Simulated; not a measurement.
# As2EuMn2, r2SCAN: a self-consistent calculation at fixed positions

Program: an electronic-structure code (development build), plane waves with its own PAW datasets. The cell is strained, with displaced atoms. It was generated, and needn't be a real material.

## Input

Lengths are in Å, energies in eV and positions fractional. Keys for the starting density, mixing and convergence are left out.

```yaml
crystal:
  lattice:
    - [2.137801, 3.766986, 0.006864]
    - [-2.256838, 3.835712, 0.009744]
    - [-0.004854, 0.01616, 7.593564]
  atoms:
    - { symbol: As, position: [0.325927, 0.340265, 0.265385] }
    - { symbol: As, position: [0.6373, 0.657613, 0.733876] }
    - { symbol: Eu, position: [0.041778, 0.956027, 0.021863] }
    - { symbol: Mn, position: [0.375843, 0.316013, 0.611133] }
    - { symbol: Mn, position: [0.639875, 0.663977, 0.390171] }
kpoints:
  mp_grid: { grid: [5, 5, 3], shift: [0.0, 0.0, 0.0] }
magnetization:
  spin_polarized: false
scf:
  occupations: { method: cold, width: 0.1534 }
hamiltonian:
  pseudopotentials: { kind: paw }
  xc: r2scan
basis:
  ecutwfc: 500
```

## Result

- Free energy: -26307.8262 eV per cell, -5261.5652 eV per atom (its zero depends on the PAW datasets)
- Energy extrapolated to zero smearing: -26307.8226 eV per cell
- Valence electrons: 77
- k-points at the start of the run: 38
- Spin: not polarised

Electrons near each atom are the smooth valence density's integral over a sphere (radii in Å: As 1.40, Eu 1.40, Mn 1.40). The spheres may overlap, only waves up to 11 Å⁻¹ are summed, and the values aren't ionic charges.

| Atom | Electrons |
|---|---|
| As 1 | 14.09 |
| As 2 | 14.05 |
| Eu 3 | 14.60 |
| Mn 4 | 14.08 |
| Mn 5 | 14.07 |

Long-wave Fourier components of the smooth valence density, as its integral over the cell times exp(-iG·r), in electrons:

| h k l | d, Å | Re | Im |
|---|---|---|---|
| 0 0 1 | 7.593 | -9.38 | -2.00 |
| 0 1 0 | 3.856 | -12.3 | 2.42 |
| 1 1 0 | 3.800 | -5.59 | -1.06 |
| 0 0 2 | 3.797 | -7.41 | -3.28 |
| 1 0 0 | 3.753 | -17.5 | -3.70 |
| 0 1 1 | 3.443 | 14.0 | 2.55 |
| 0 1 -1 | 3.434 | 24.4 | 4.05 |
| 1 1 1 | 3.404 | 23.5 | 1.21 |
| 1 1 -1 | 3.392 | 10.8 | -0.35 |
| 1 0 1 | 3.366 | 15.0 | -7.23 |
| 1 0 -1 | 3.363 | 30.3 | 0.77 |
| 0 1 2 | 2.710 | 3.34 | -0.86 |
| 0 1 -2 | 2.701 | 29.5 | 5.62 |
| 1 1 2 | 2.692 | 28.8 | -1.66 |

This state isn't known to be the ground state.
